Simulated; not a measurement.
# CsSbF6, r2SCAN: a self-consistent calculation at fixed positions

Program: an electronic-structure code (development build), plane waves with its own PAW datasets. The cell is a slab in vacuum. It was generated, and needn't be a real material.

## Input

Lengths are in Å, energies in eV and positions fractional. Keys for the starting density, mixing and convergence are left out.

```yaml
crystal:
  lattice:
    - [5.045699, 0.0, 0.0]
    - [-0.726028, -5.247633, 0.0]
    - [0.0, 0.0, 21.83959228]
  atoms:
    - { symbol: Cs, position: [0.433624, 0.418068, 0.53498428] }
    - { symbol: Sb, position: [0.999598, 0.966196, 0.41331455] }
    - { symbol: F, position: [0.139964, 0.870012, 0.48382663] }
    - { symbol: F, position: [0.893519, 0.239982, 0.45960424] }
    - { symbol: F, position: [0.275791, 0.189361, 0.38920141] }
    - { symbol: F, position: [0.739666, 0.99637, 0.5920664] }
    - { symbol: F, position: [0.006187, 0.625373, 0.6107986] }
    - { symbol: F, position: [0.70027, 0.77075, 0.43245117] }
kpoints:
  mp_grid: { grid: [4, 4, 1], shift: [0.0, 0.0, 0.0] }
magnetization:
  spin_polarized: false
scf:
  occupations: { method: fermi_dirac }
  lower_state_search: "off"
hamiltonian:
  pseudopotentials: { kind: paw }
  xc: r2scan
efield:
  axis: 3
  dipole_correction: true
basis:
  ecutwfc: 500
```

## Result

- Free energy: -17039.1900 eV per cell, -2129.8988 eV per atom (its zero depends on the PAW datasets)
- Energy extrapolated to zero smearing: -17038.9988 eV per cell
- Valence electrons: 66
- k-points at the start of the run: 10
- Spin: not polarised

Electrons near each atom are the smooth valence density's integral over a sphere (radii in Å: Cs 1.40, Sb 1.40, F 0.96). The spheres may overlap, only waves up to 11 Å⁻¹ are summed, and the values aren't ionic charges.

| Atom | Electrons |
|---|---|
| Cs 1 | 6.67 |
| Sb 2 | 14.61 |
| F 3 | 6.81 |
| F 4 | 6.77 |
| F 5 | 6.82 |
| F 6 | 6.43 |
| F 7 | 6.42 |
| F 8 | 6.84 |

Long-wave Fourier components of the smooth valence density, as the integral over the cell of the density times exp(-iG·r), in electrons:

| h k l | d, Å | Re | Im |
|---|---|---|---|
| 0 0 1 | 21.840 | -57.7 | -7.12 |
| 0 0 2 | 10.920 | 36.4 | 12.5 |
| 0 0 3 | 7.280 | -10.3 | -15.2 |
| 0 0 4 | 5.460 | -11.0 | 15.0 |
| 0 1 0 | 5.248 | 16.5 | 2.99 |
| 0 1 1 | 5.102 | -17.7 | -11.5 |
| 0 1 -1 | 5.102 | -10.7 | 6.22 |
| 1 0 0 | 4.998 | 18.6 | 2.74 |
| 1 0 1 | 4.872 | -19.7 | -6.01 |
| 1 0 -1 | 4.872 | -11.8 | 0.70 |
| 0 1 2 | 4.730 | 12.7 | 16.0 |
| 0 1 -2 | 4.730 | 3.54 | -12.9 |
| 1 0 2 | 4.545 | 13.9 | 8.96 |
| 1 0 -2 | 4.545 | 3.20 | -4.70 |

This state isn't known to be the ground state.
